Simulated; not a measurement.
# Au2F6Ta2, PBE with spin-orbit coupling: a self-consistent calculation at fixed positions

Program: an electronic-structure code (development build), plane waves with its own PAW datasets. The cell is a known structure type with other elements put in, then strained and with its atoms displaced. It was generated, and needn't be a real material.

## Input

Lengths are in Å, energies in eV and positions fractional. Keys for the starting density, mixing and convergence are left out.

```yaml
crystal:
  lattice:
    - [2.979171, -0.01057, -0.006469]
    - [1.511601, -6.178251, -0.00812]
    - [0.014851, -0.005384, -6.846845]
  atoms:
    - { symbol: Au, position: [0.012357, 0.007299, 0.739638] }
    - { symbol: Au, position: [0.969578, 0.975026, 0.25314] }
    - { symbol: F, position: [0.910211, 0.235787, 0.020735] }
    - { symbol: F, position: [0.101638, 0.779601, 0.532184] }
    - { symbol: F, position: [0.675035, 0.652197, 0.861955] }
    - { symbol: F, position: [0.316672, 0.345558, 0.336087] }
    - { symbol: Ta, position: [0.300841, 0.470864, 0.982399] }
    - { symbol: Ta, position: [0.766814, 0.515858, 0.547772] }
    - { symbol: F, position: [0.65124, 0.673953, 0.172884] }
    - { symbol: F, position: [0.31808, 0.31469, 0.698354] }
kpoints:
  mp_grid: { grid: [6, 3, 3], shift: [0.5, 0.5, 0.5] }
magnetization:
  noncollinear: true
  spin_orbit: true
scf:
  occupations: { method: fermi_dirac }
hamiltonian:
  pseudopotentials: { kind: paw_fr }
  xc: pbe
basis:
  ecutwfc: 420
```

## Result

- Free energy: -51124.7710 eV per cell, -5112.4771 eV per atom (its zero depends on the PAW datasets)
- Energy extrapolated to zero smearing: -51124.6570 eV per cell
- Valence electrons: 106
- k-points at the start of the run: 27
- Spin: spinor wavefunctions, with every site's spin moment under 0.01 μB

Electrons near each atom are the smooth valence density's integral over a sphere (radii in Å: Au 1.40, F 0.96, Ta 1.40). The spheres may overlap, only waves up to 11 Å⁻¹ are summed, and the values aren't ionic charges.

| Atom | Electrons |
|---|---|
| Au 1 | 17.91 |
| Au 2 | 17.75 |
| F 3 | 6.77 |
| F 4 | 6.79 |
| F 5 | 6.82 |
| F 6 | 6.67 |
| Ta 7 | 11.43 |
| Ta 8 | 11.12 |
| F 9 | 6.70 |
| F 10 | 6.78 |

Long-wave Fourier components of the smooth valence density, as its integral over the cell times exp(-iG·r), in electrons:

| h k l | d, Å | Re | Im |
|---|---|---|---|
| 0 0 1 | 6.847 | 0.89 | 4.62 |
| 0 1 0 | 6.173 | 1.06 | 0.63 |
| 0 1 1 | 4.588 | -0.16 | -7.22 |
| 0 1 -1 | 4.581 | -6.11 | -1.26 |
| 0 0 2 | 3.423 | -13.2 | -4.91 |
| 0 2 0 | 3.086 | 15.4 | 4.11 |
| 0 1 2 | 2.996 | -26.7 | -1.33 |
| 0 1 -2 | 2.992 | -30.1 | 2.02 |
| 1 1 0 | 2.901 | 17.4 | 1.02 |
| 1 0 0 | 2.891 | 20.0 | 0.59 |
| 0 2 1 | 2.815 | 2.82 | -5.89 |
| 0 2 -1 | 2.812 | -6.35 | -10.4 |
| 1 1 1 | 2.675 | 4.53 | -5.01 |
| 1 0 1 | 2.667 | -0.80 | 4.77 |

A later search on this cell and these settings reached a state 7.0 meV per atom lower, so the state above isn't the ground state.
